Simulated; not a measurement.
# Ca12O12, r2SCAN +U: a self-consistent calculation at fixed positions

Program: an electronic-structure code (development build), plane waves with its own PAW datasets. The cell is a crystal's, with a point defect. It was generated, and needn't be a real material.

## Input

Lengths are in Å, energies in eV and positions fractional. Keys for the starting density, mixing and convergence are left out.

```yaml
crystal:
  lattice:
    - [0.0, 4.8075326, 4.8075326]
    - [4.8075326, 0.0, 4.8075326]
    - [7.2112989, 7.2112989, 0.0]
  atoms:
    - { symbol: Ca, position: [0.0, 0.0, 0.0] }
    - { symbol: Ca, position: [0.0, 0.0, 0.333333333] }
    - { symbol: Ca, position: [0.010294175, 0.010294175, 0.659803883] }
    - { symbol: Ca, position: [0.010294175, 0.489705825, 0.006862783] }
    - { symbol: Ca, position: [0.0, 0.5, 0.333333333] }
    - { symbol: Ca, position: [0.010294175, 0.489705825, 0.659803883] }
    - { symbol: Ca, position: [0.489705825, 0.010294175, 0.006862783] }
    - { symbol: Ca, position: [0.5, 0.0, 0.333333333] }
    - { symbol: Ca, position: [0.489705825, 0.010294175, 0.659803883] }
    - { symbol: Ca, position: [0.489705825, 0.489705825, 0.006862783] }
    - { symbol: Ca, position: [0.5, 0.5, 0.333333333] }
    - { symbol: Ca, position: [0.5, 0.5, 0.666666667] }
    - { symbol: O, position: [0.25, 0.25, 0.166666667] }
    - { symbol: O, position: [0.25, 0.25, 0.5] }
    - { symbol: O, position: [0.25, 0.25, 0.833333333] }
    - { symbol: O, position: [0.25, 0.75, 0.166666667] }
    - { symbol: O, position: [0.25, 0.75, 0.5] }
    - { symbol: O, position: [0.25, 0.75, 0.833333333] }
    - { symbol: O, position: [0.75, 0.25, 0.166666667] }
    - { symbol: O, position: [0.75, 0.25, 0.5] }
    - { symbol: O, position: [0.75, 0.25, 0.833333333] }
    - { symbol: O, position: [0.75, 0.75, 0.166666667] }
    - { symbol: O, position: [0.75, 0.75, 0.5] }
    - { symbol: O, position: [0.75, 0.75, 0.833333333], spin: 1.0 }
kpoints:
  mp_grid: { grid: [3, 3, 2], shift: [0.5, 0.5, 0.5] }
magnetization:
  spin_polarized: true
scf:
  occupations: { method: fermi_dirac, width: 0.0812 }
hamiltonian:
  pseudopotentials: { kind: paw }
  xc: r2scan
  hubbard:
    projectors: all-electron-ortho-atomic
    sites: [{ species: O, l: p, u_eff: 7.78 }]
basis:
  ecutwfc: 500
total_charge: 1
```

## Result

- Free energy: -28716.6288 eV per cell, -1196.5262 eV per atom (its zero depends on the PAW datasets)
- Energy extrapolated to zero smearing: -28716.6288 eV per cell
- Valence electrons: 191
- k-points at the start of the run: 6
- Spin: collinear
- Total spin moment of the cell: about 1.0 μB

Electrons near each atom are the smooth valence density's integral over a sphere (radii in Å: Ca 1.40, O 0.95). The spheres may overlap, only waves up to 11 Å⁻¹ are summed, and the values aren't ionic charges. The spin moments are the program's own, from other spheres that don't overlap.

| Atom | Electrons | Spin moment, μB |
|---|---|---|
| Ca 1 | 8.56 | 0.00 |
| Ca 2 | 8.56 | 0.00 |
| Ca 3 | 8.56 | 0.00 |
| Ca 4 | 8.56 | 0.00 |
| Ca 5 | 8.55 | 0.00 |
| Ca 6 | 8.56 | 0.00 |
| Ca 7 | 8.56 | 0.00 |
| Ca 8 | 8.55 | 0.00 |
| Ca 9 | 8.56 | 0.00 |
| Ca 10 | 8.56 | 0.00 |
| Ca 11 | 8.56 | 0.00 |
| Ca 12 | 8.56 | 0.00 |
| O 13 | 5.83 | 0.00 |
| O 14 | 5.83 | 0.00 |
| O 15 | 5.79 | 0.00 |
| O 16 | 5.79 | 0.00 |
| O 17 | 5.79 | 0.00 |
| O 18 | 5.79 | 0.00 |
| O 19 | 5.79 | 0.00 |
| O 20 | 5.79 | 0.00 |
| O 21 | 5.79 | 0.00 |
| O 22 | 5.79 | 0.00 |
| O 23 | 5.79 | 0.00 |
| O 24 | 5.50 | 0.89 |

Long-wave Fourier components of the smooth valence density, as its integral over the cell times exp(-iG·r), in electrons:

| h k l | d, Å | Re | Im |
|---|---|---|---|
| 0 0 1 | 8.327 | -1.14 | -1.97 |
| 1 1 1 | 5.888 | 1.38 | 2.39 |
| 0 1 0 | 5.551 | 0.00 | -3.42 |
| 0 1 1 | 5.551 | 1.34 | -0.77 |
| 1 0 0 | 5.551 | 0.00 | -3.42 |
| 1 0 1 | 5.551 | 1.34 | -0.77 |
| 1 1 0 | 4.808 | 0.38 | 0.00 |
| 1 1 2 | 4.808 | -1.54 | 2.67 |
| 0 0 2 | 4.163 | 1.65 | -2.86 |
| 0 1 -1 | 4.039 | -1.60 | -0.92 |
| 1 0 -1 | 4.039 | -1.60 | -0.92 |
| 0 1 2 | 4.039 | -0.41 | -0.23 |
| 1 0 2 | 4.039 | -0.41 | -0.23 |
| 1 -1 0 | 3.399 | -0.20 | 0.00 |

This state isn't known to be the ground state.
